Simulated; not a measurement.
# Ru2PrCr2, RPBE: a self-consistent calculation at fixed positions

Program: an electronic-structure code (development build), plane waves with its own PAW datasets. The cell is a known structure type with other elements put in, at an estimated volume. It was generated, and needn't be a real material.

## Input

Lengths are in Å, energies in eV and positions fractional. Keys for the starting density, mixing and convergence are left out.

```yaml
crystal:
  lattice:
    - [0.0, 4.133486, 0.0]
    - [4.133486, 0.0, 0.0]
    - [2.066743, 2.066743, -4.85876]
  atoms:
    - { symbol: Ru, position: [0.75, 0.25, 0.5] }
    - { symbol: Ru, position: [0.25, 0.75, 0.5] }
    - { symbol: Pr, position: [0.0, 0.0, 0.0] }
    - { symbol: Cr, position: [0.375, 0.375, 0.25] }
    - { symbol: Cr, position: [0.625, 0.625, 0.75] }
kpoints:
  mp_grid: { grid: [5, 5, 4], shift: [0.0, 0.0, 0.5] }
magnetization:
  spin_polarized: false
scf:
  occupations: { method: gaussian, width: 0.1021 }
  lower_state_search: "off"
hamiltonian:
  pseudopotentials: { kind: paw }
  xc: rpbe
basis:
  ecutwfc: 420
```

## Result

- Free energy: -25480.0201 eV per cell, -5096.0040 eV per atom (its zero depends on the PAW datasets)
- Energy extrapolated to zero smearing: -25479.9815 eV per cell
- Valence electrons: 73
- k-points at the start of the run: 30
- Spin: not polarised

Electrons near each atom are the smooth valence density's integral over a sphere (radii in Å: Ru 1.40, Pr 1.40, Cr 1.40). The spheres may overlap, only waves up to 11 Å⁻¹ are summed, and the values aren't ionic charges.

| Atom | Electrons |
|---|---|
| Ru 1 | 15.43 |
| Ru 2 | 15.43 |
| Pr 3 | 10.47 |
| Cr 4 | 13.94 |
| Cr 5 | 13.94 |

Long-wave Fourier components of the smooth valence density, as its integral over the cell times exp(-iG·r), in electrons:

| h k l | d, Å | Re | Im |
|---|---|---|---|
| 0 0 1 | 4.859 | -16.9 | 0.00 |
| 0 1 0 | 3.804 | -7.80 | 0.00 |
| 0 1 1 | 3.804 | -7.80 | 0.00 |
| 1 0 0 | 3.804 | -7.80 | 0.00 |
| 1 0 1 | 3.804 | -7.80 | 0.00 |
| 1 1 1 | 2.923 | 4.91 | 0.00 |
| 1 -1 0 | 2.923 | 4.91 | 0.00 |
| 0 1 2 | 2.550 | 16.0 | 0.00 |
| 0 1 -1 | 2.550 | 16.0 | 0.00 |
| 1 0 2 | 2.550 | 16.0 | 0.00 |
| 1 0 -1 | 2.550 | 16.0 | 0.00 |
| 1 1 0 | 2.505 | 20.0 | 0.00 |
| 1 1 2 | 2.505 | 20.0 | 0.00 |
| 1 -1 1 | 2.505 | 20.0 | 0.00 |

This state isn't known to be the ground state.
